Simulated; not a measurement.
# S2Au3Cs, RPBE with spin-orbit coupling: a self-consistent calculation at fixed positions

Program: an electronic-structure code (development build), plane waves with its own PAW datasets. The cell is a known structure type with other elements put in, at an estimated volume. It was generated, and needn't be a real material.

## Input

Lengths are in Å, energies in eV and positions fractional. Keys for the starting density, mixing and convergence are left out.

```yaml
crystal:
  lattice:
    - [6.073844, 0.0, 0.0]
    - [-3.036922, 5.260107, 0.0]
    - [0.0, 0.0, 5.033332]
  atoms:
    - { symbol: S, position: [0.6667, 0.3333, 0.3121] }
    - { symbol: S, position: [0.3333, 0.6667, 0.6879] }
    - { symbol: Au, position: [0.5, 0.0, 0.0] }
    - { symbol: Au, position: [0.0, 0.5, 0.0] }
    - { symbol: Au, position: [0.5, 0.5, 0.0] }
    - { symbol: Cs, position: [0.0, 0.0, 0.5] }
kpoints:
  mp_grid: { grid: [4, 4, 4], shift: [0.0, 0.0, 0.5] }
magnetization:
  noncollinear: true
  spin_orbit: true
scf:
  occupations: { method: gaussian, width: 0.0295 }
hamiltonian:
  pseudopotentials: { kind: paw_fr }
  xc: rpbe
basis:
  ecutwfc: 420
```

## Result

- Free energy: -47101.2112 eV per cell, -7850.2019 eV per atom (its zero depends on the PAW datasets)
- Energy extrapolated to zero smearing: -47101.2112 eV per cell
- Valence electrons: 78
- k-points at the start of the run: 20
- Spin: spinor wavefunctions, with every site's spin moment under 0.01 μB

Electrons near each atom are the smooth valence density's integral over a sphere (radii in Å: S 1.32, Au 1.40, Cs 1.40). The spheres may overlap, only waves up to 11 Å⁻¹ are summed, and the values aren't ionic charges.

| Atom | Electrons |
|---|---|
| S 1 | 5.51 |
| S 2 | 5.51 |
| Au 3 | 17.92 |
| Au 4 | 17.92 |
| Au 5 | 17.92 |
| Cs 6 | 6.71 |

Long-wave Fourier components of the smooth valence density, as the integral over the cell of the density times exp(-iG·r), in electrons:

| h k l | d, Å | Re | Im |
|---|---|---|---|
| 1 0 0 | 5.260 | -14.7 | 0.00 |
| 0 1 0 | 5.260 | -14.7 | 0.00 |
| 1 -1 0 | 5.260 | -14.7 | 0.00 |
| 0 0 1 | 5.033 | 38.1 | 0.00 |
| 0 1 1 | 3.637 | -21.7 | 0.00 |
| 0 1 -1 | 3.637 | -10.9 | 0.00 |
| 1 0 1 | 3.637 | -10.9 | 0.00 |
| 1 0 -1 | 3.637 | -21.7 | 0.00 |
| 1 -1 1 | 3.637 | -21.7 | 0.00 |
| 1 -1 -1 | 3.637 | -11.0 | 0.00 |
| 1 1 0 | 3.037 | -3.55 | 0.00 |
| 1 -2 0 | 3.037 | -3.55 | 0.00 |
| 2 -1 0 | 3.037 | -3.55 | 0.00 |
| 2 0 0 | 2.630 | 31.1 | 0.00 |

This state isn't known to be the ground state.
